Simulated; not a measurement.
# SiCs2Sb6, PBE: a self-consistent calculation at fixed positions

Program: an electronic-structure code (development build), plane waves with its own PAW datasets. The cell is a known structure type with other elements put in, then strained and with its atoms displaced. It was generated, and needn't be a real material.

## Input

Lengths are in Å, energies in eV and positions fractional. Keys for the starting density, mixing and convergence are left out.

```yaml
crystal:
  lattice:
    - [0.008732, 5.295197, 5.273263]
    - [5.303686, -0.008232, 5.290227]
    - [5.300633, 5.309108, -0.005179]
  atoms:
    - { symbol: Si, position: [0.038119, 0.976302, 0.978315] }
    - { symbol: Cs, position: [0.247831, 0.244627, 0.258671] }
    - { symbol: Cs, position: [0.757501, 0.749084, 0.746882] }
    - { symbol: Sb, position: [0.79991, 0.203571, 0.208314] }
    - { symbol: Sb, position: [0.211173, 0.785651, 0.20485] }
    - { symbol: Sb, position: [0.182175, 0.805368, 0.764814] }
    - { symbol: Sb, position: [0.830322, 0.217023, 0.741263] }
    - { symbol: Sb, position: [0.210603, 0.200752, 0.789984] }
    - { symbol: Sb, position: [0.822435, 0.763293, 0.180409] }
kpoints:
  mp_grid: { grid: [3, 3, 3], shift: [0.5, 0.0, 0.5] }
magnetization:
  spin_polarized: false
scf:
  occupations: { method: fermi_dirac, width: 0.0365 }
  lower_state_search: "off"
hamiltonian:
  pseudopotentials: { kind: paw }
  xc: pbe
basis:
  ecutwfc: 420
```

## Result

- Free energy: -50873.7018 eV per cell, -5652.6335 eV per atom (its zero depends on the PAW datasets)
- Energy extrapolated to zero smearing: -50873.6886 eV per cell
- Valence electrons: 112
- k-points at the start of the run: 14
- Spin: not polarised

Electrons near each atom are the smooth valence density's integral over a sphere (radii in Å: Si 1.40, Cs 1.40, Sb 1.40). The spheres may overlap, only waves up to 11 Å⁻¹ are summed, and the values aren't ionic charges.

| Atom | Electrons |
|---|---|
| Si 1 | 5.64 |
| Cs 2 | 6.73 |
| Cs 3 | 6.72 |
| Sb 4 | 13.12 |
| Sb 5 | 13.36 |
| Sb 6 | 13.48 |
| Sb 7 | 13.21 |
| Sb 8 | 13.40 |
| Sb 9 | 13.24 |

Long-wave Fourier components of the smooth valence density, as its integral over the cell times exp(-iG·r), in electrons:

| h k l | d, Å | Re | Im |
|---|---|---|---|
| 0 1 0 | 6.126 | 21.8 | 0.75 |
| 0 0 1 | 6.122 | 18.5 | 2.07 |
| 1 1 1 | 6.114 | 18.2 | 1.22 |
| 1 0 0 | 6.100 | 30.8 | -2.37 |
| 1 0 1 | 5.306 | 17.4 | 2.44 |
| 0 1 1 | 5.298 | 16.9 | 8.44 |
| 1 1 0 | 5.284 | 18.2 | -3.13 |
| 0 1 -1 | 3.752 | -6.30 | 1.15 |
| 1 1 2 | 3.751 | -7.72 | -3.64 |
| 1 -1 0 | 3.747 | -2.87 | -4.75 |
| 1 2 1 | 3.745 | -6.21 | -4.79 |
| 1 0 -1 | 3.737 | -4.00 | -3.03 |
| 2 1 1 | 3.736 | -3.96 | 4.41 |
| 1 0 2 | 3.202 | -2.76 | -1.62 |

This state isn't known to be the ground state.
